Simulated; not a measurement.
# Pd2InDy, PBE: a self-consistent calculation at fixed positions

Program: an electronic-structure code (development build), plane waves with its own PAW datasets. The cell is strained, with displaced atoms. It was generated, and needn't be a real material.

## Input

Lengths are in Å, energies in eV and positions fractional. Keys for the starting density, mixing and convergence are left out.

```yaml
crystal:
  lattice:
    - [-0.017928, 3.321148, 3.327025]
    - [3.404589, -0.025563, 3.334659]
    - [3.378948, 3.303142, 7.8e-05]
  atoms:
    - { symbol: Pd, position: [0.250687, 0.259917, 0.232769] }
    - { symbol: Pd, position: [0.756966, 0.737958, 0.754377] }
    - { symbol: In, position: [0.99985, 0.022059, 0.980708] }
    - { symbol: Dy, position: [0.51081, 0.483353, 0.493375] }
kpoints:
  mp_grid: { grid: [5, 5, 5], shift: [0.5, 0.0, 0.5] }
magnetization:
  spin_polarized: false
scf:
  occupations: { method: fermi_dirac }
  lower_state_search: "off"
hamiltonian:
  pseudopotentials: { kind: paw }
  xc: pbe
basis:
  ecutwfc: 420
```

## Result

- Free energy: -30148.1094 eV per cell, -7537.0274 eV per atom (its zero depends on the PAW datasets)
- Energy extrapolated to zero smearing: -30147.6999 eV per cell
- Valence electrons: 69
- k-points at the start of the run: 63
- Spin: not polarised

Electrons near each atom are the smooth valence density's integral over a sphere (radii in Å: Pd 1.40, In 1.40, Dy 1.40). The spheres may overlap, only waves up to 11 Å⁻¹ are summed, and the values aren't ionic charges.

| Atom | Electrons |
|---|---|
| Pd 1 | 17.33 |
| Pd 2 | 17.33 |
| In 3 | 11.56 |
| Dy 4 | 18.04 |

Long-wave Fourier components of the smooth valence density, as its integral over the cell times exp(-iG·r), in electrons:

| h k l | d, Å | Re | Im |
|---|---|---|---|
| 0 1 0 | 3.893 | -7.58 | -2.83 |
| 1 0 0 | 3.881 | -5.08 | 1.00 |
| 0 0 1 | 3.853 | -3.83 | 0.57 |
| 1 1 1 | 3.853 | -6.11 | -1.32 |
| 0 1 1 | 3.401 | -3.55 | 0.66 |
| 1 1 0 | 3.331 | -3.44 | -0.20 |
| 1 0 1 | 3.325 | -3.35 | 0.24 |
| 1 -1 0 | 2.393 | 34.9 | -1.55 |
| 1 2 1 | 2.382 | 34.8 | 1.54 |
| 1 0 -1 | 2.377 | 34.8 | -3.05 |
| 1 1 2 | 2.362 | 34.5 | 3.02 |
| 0 1 -1 | 2.356 | 34.2 | -1.46 |
| 2 1 1 | 2.350 | 34.5 | 0.00 |
| 0 2 1 | 2.051 | -2.74 | -2.93 |

This state isn't known to be the ground state.
